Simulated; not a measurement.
# Se4Cu2Al2S, r2SCAN +U: a self-consistent calculation at fixed positions

Program: an electronic-structure code (development build), plane waves with its own PAW datasets. The cell is a crystal's, with a point defect. It was generated, and needn't be a real material.

## Input

Lengths are in Å, energies in eV and positions fractional. Keys for the starting density, mixing and convergence are left out.

```yaml
crystal:
  lattice:
    - [-0.064668, 5.718852, 0.011747]
    - [5.636209, -0.064668, 0.001884]
    - [2.783939, 2.815671, -5.509545]
  atoms:
    - { symbol: Se, position: [0.376781, 0.37598, 0.757842] }
    - { symbol: Se, position: [0.626506, 0.128271, 0.230628] }
    - { symbol: Se, position: [0.868876, 0.86786, 0.743641] }
    - { symbol: Se, position: [0.12549, 0.632982, 0.261993] }
    - { symbol: Cu, position: [0.015191, 0.000972, 0.992655] }
    - { symbol: Cu, position: [0.742116, 0.264915, 0.513938] }
    - { symbol: Al, position: [0.478376, 0.503392, 0.018151] }
    - { symbol: Al, position: [0.275751, 0.73878, 0.496252] }
    - { symbol: S, position: [0.751522, 0.767258, 0.513226] }
kpoints:
  mp_grid: { grid: [4, 4, 3], shift: [0.0, 0.0, 0.0] }
magnetization:
  spin_polarized: false
scf:
  occupations: { method: fermi_dirac, width: 0.0133 }
  lower_state_search: "off"
hamiltonian:
  pseudopotentials: { kind: paw }
  xc: r2scan
  hubbard:
    projectors: all-electron-ortho-atomic
    sites: [{ species: Cu, l: d, u_eff: 6.79 }]
basis:
  ecutwfc: 500
```

## Result

- Free energy: -37160.2848 eV per cell, -4128.9205 eV per atom (its zero depends on the PAW datasets)
- Energy extrapolated to zero smearing: -37160.2844 eV per cell
- Valence electrons: 114
- k-points at the start of the run: 26
- Spin: not polarised

Electrons near each atom are the smooth valence density's integral over a sphere (radii in Å: Se 1.40, Cu 1.40, Al 1.40, S 1.32). The spheres may overlap, only waves up to 11 Å⁻¹ are summed, and the values aren't ionic charges.

| Atom | Electrons |
|---|---|
| Se 1 | 15.34 |
| Se 2 | 15.25 |
| Se 3 | 15.32 |
| Se 4 | 15.34 |
| Cu 5 | 18.60 |
| Cu 6 | 18.57 |
| Al 7 | 2.26 |
| Al 8 | 2.23 |
| S 9 | 5.69 |

Eigenvalues of the Hubbard occupation matrices (for one spin):

- Cu 5 3d: 0.98 0.99 0.99 0.99 0.99
- Cu 6 3d: 0.99 0.99 0.99 0.99 0.99

Long-wave Fourier components of the smooth valence density, as its integral over the cell times exp(-iG·r), in electrons:

| h k l | d, Å | Re | Im |
|---|---|---|---|
| 0 0 1 | 5.516 | -3.80 | 2.55 |
| 1 0 0 | 5.085 | 14.0 | 18.7 |
| 1 0 1 | 5.068 | 11.5 | -20.5 |
| 0 1 0 | 5.020 | 14.1 | -10.5 |
| 0 1 1 | 5.017 | 18.8 | 8.15 |
| 1 -1 0 | 4.060 | 3.84 | -3.87 |
| 1 1 1 | 3.969 | 3.96 | -0.67 |
| 1 -1 -1 | 3.274 | 28.2 | -45.0 |
| 1 -1 1 | 3.266 | 27.6 | 45.9 |
| 1 1 0 | 3.227 | 28.6 | 43.6 |
| 1 1 2 | 3.216 | 28.7 | -47.5 |
| 1 0 -1 | 3.099 | 14.7 | -17.9 |
| 1 0 2 | 3.087 | 21.3 | 18.5 |
| 0 1 -1 | 3.081 | 15.3 | 9.17 |

This state isn't known to be the ground state.
